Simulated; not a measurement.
# Se4In2Zn, RPBE: a self-consistent calculation at fixed positions

Program: an electronic-structure code (development build), plane waves with its own PAW datasets. The cell is a slab in vacuum. It was generated, and needn't be a real material.

## Input

Lengths are in Å, energies in eV and positions fractional. Keys for the starting density, mixing and convergence are left out.

```yaml
crystal:
  lattice:
    - [5.744799, 0.0, 0.0]
    - [-0.077568, -5.950459, 0.0]
    - [0.0, 0.0, 21.6904663]
  atoms:
    - { symbol: Se, position: [0.456886, 0.038648, 0.39187724] }
    - { symbol: Se, position: [0.427044, 0.556561, 0.54283499] }
    - { symbol: Se, position: [0.936245, 0.588249, 0.40317157] }
    - { symbol: Se, position: [8.0e-05, 0.077969, 0.54078995] }
    - { symbol: In, position: [0.71466, 0.825029, 0.60812276] }
    - { symbol: Zn, position: [0.193071, 0.836472, 0.46722713] }
    - { symbol: In, position: [0.714564, 0.315573, 0.47691286] }
kpoints:
  mp_grid: { grid: [3, 3, 1], shift: [0.0, 0.5, 0.0] }
magnetization:
  spin_polarized: false
scf:
  occupations: { method: methfessel_paxton, width: 0.0281 }
  lower_state_search: "off"
hamiltonian:
  pseudopotentials: { kind: paw }
  xc: rpbe
efield:
  axis: 3
  dipole_correction: true
basis:
  ecutwfc: 420
```

## Result

- Free energy: -36438.8955 eV per cell, -5205.5565 eV per atom (its zero depends on the PAW datasets)
- Energy extrapolated to zero smearing: -36438.8950 eV per cell
- Valence electrons: 102
- k-points at the start of the run: 5
- Spin: not polarised

Electrons near each atom are the smooth valence density's integral over a sphere (radii in Å: Se 1.40, In 1.40, Zn 1.40). The spheres may overlap, only waves up to 11 Å⁻¹ are summed, and the values aren't ionic charges.

| Atom | Electrons |
|---|---|
| Se 1 | 14.74 |
| Se 2 | 14.97 |
| Se 3 | 14.84 |
| Se 4 | 15.06 |
| In 5 | 11.33 |
| Zn 6 | 11.20 |
| In 7 | 11.42 |

Long-wave Fourier components of the smooth valence density, as the integral over the cell of the density times exp(-iG·r), in electrons:

| h k l | d, Å | Re | Im |
|---|---|---|---|
| 0 0 1 | 21.691 | -90.3 | -7.10 |
| 0 0 2 | 10.845 | 60.3 | 10.3 |
| 0 0 3 | 7.230 | -24.8 | -7.51 |
| 0 1 0 | 5.950 | 6.99 | 11.2 |
| 1 0 0 | 5.744 | -0.21 | 6.55 |
| 0 1 1 | 5.738 | -8.06 | -7.92 |
| 0 1 -1 | 5.738 | -1.88 | -8.83 |
| 1 0 1 | 5.553 | -5.55 | -4.86 |
| 1 0 -1 | 5.553 | 3.62 | -3.71 |
| 0 0 4 | 5.423 | -3.09 | -0.33 |
| 0 1 2 | 5.217 | 4.06 | 0.36 |
| 0 1 -2 | 5.217 | -3.75 | 2.16 |
| 1 0 2 | 5.076 | 9.83 | 0.29 |
| 1 0 -2 | 5.076 | -2.57 | -2.75 |

This state isn't known to be the ground state.
